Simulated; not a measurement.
# B4V10Sb2, r2SCAN: a self-consistent calculation at fixed positions

Program: an electronic-structure code (development build), plane waves with its own PAW datasets. The cell is a known structure type with other elements put in, at an estimated volume. It was generated, and needn't be a real material.

## Input

Lengths are in Å, energies in eV and positions fractional. Keys for the starting density, mixing and convergence are left out.

```yaml
crystal:
  lattice:
    - [0.0, 6.025995, 0.0]
    - [6.025995, 0.0, 0.0]
    - [3.012997, 3.012997, -5.595567]
  atoms:
    - { symbol: B, position: [0.875, 0.375, 0.0] }
    - { symbol: B, position: [0.375, 0.125, 0.0] }
    - { symbol: B, position: [0.125, 0.625, 0.0] }
    - { symbol: B, position: [0.625, 0.875, 0.0] }
    - { symbol: V, position: [0.0, 0.0, 0.0] }
    - { symbol: V, position: [0.5, 0.5, 0.0] }
    - { symbol: V, position: [0.803, 0.303, 0.714] }
    - { symbol: V, position: [0.303, 0.483, 0.714] }
    - { symbol: V, position: [0.483, 0.983, 0.714] }
    - { symbol: V, position: [0.983, 0.803, 0.714] }
    - { symbol: V, position: [0.697, 0.517, 0.286] }
    - { symbol: V, position: [0.197, 0.697, 0.286] }
    - { symbol: V, position: [0.017, 0.197, 0.286] }
    - { symbol: V, position: [0.517, 0.017, 0.286] }
    - { symbol: Sb, position: [0.25, 0.25, 0.5] }
    - { symbol: Sb, position: [0.75, 0.75, 0.5] }
kpoints:
  mp_grid: { grid: [4, 4, 3], shift: [0.5, 0.5, 0.5] }
magnetization:
  spin_polarized: false
scf:
  occupations: { method: cold, width: 0.0709 }
  lower_state_search: "off"
hamiltonian:
  pseudopotentials: { kind: paw }
  xc: r2scan
basis:
  ecutwfc: 500
```

## Result

- Free energy: -42801.1746 eV per cell, -2675.0734 eV per atom (its zero depends on the PAW datasets)
- Energy extrapolated to zero smearing: -42801.1752 eV per cell
- Valence electrons: 172
- k-points at the start of the run: 16
- Spin: not polarised

Electrons near each atom are the smooth valence density's integral over a sphere (radii in Å: B 1.15, V 1.40, Sb 1.40). The spheres may overlap, only waves up to 11 Å⁻¹ are summed, and the values aren't ionic charges.

| Atom | Electrons |
|---|---|
| B 1 | 2.81 |
| B 2 | 2.81 |
| B 3 | 2.81 |
| B 4 | 2.81 |
| V 5 | 12.45 |
| V 6 | 12.45 |
| V 7 | 12.39 |
| V 8 | 12.39 |
| V 9 | 12.39 |
| V 10 | 12.39 |
| V 11 | 12.39 |
| V 12 | 12.39 |
| V 13 | 12.39 |
| V 14 | 12.39 |
| Sb 15 | 13.85 |
| Sb 16 | 13.85 |

Long-wave Fourier components of the smooth valence density, as its integral over the cell times exp(-iG·r), in electrons:

| h k l | d, Å | Re | Im |
|---|---|---|---|
| 0 0 1 | 5.596 | -13.2 | 0.00 |
| 1 1 1 | 4.261 | 15.2 | 0.00 |
| 1 -1 0 | 4.261 | 15.2 | 0.00 |
| 1 1 0 | 3.390 | 0.12 | 0.00 |
| 1 1 2 | 3.390 | 0.12 | 0.00 |
| 1 -1 1 | 3.390 | 0.12 | 0.00 |
| 1 -1 -1 | 3.390 | 0.12 | 0.00 |
| 0 2 1 | 3.013 | 6.03 | 0.00 |
| 2 0 1 | 3.013 | 6.03 | 0.00 |
| 0 0 2 | 2.798 | -19.2 | 0.00 |
| 0 2 2 | 2.653 | 4.85 | 0.00 |
| 2 0 2 | 2.653 | 4.85 | 0.00 |
| 0 2 0 | 2.653 | 4.85 | 0.00 |
| 2 0 0 | 2.653 | 4.85 | 0.00 |

This state isn't known to be the ground state.
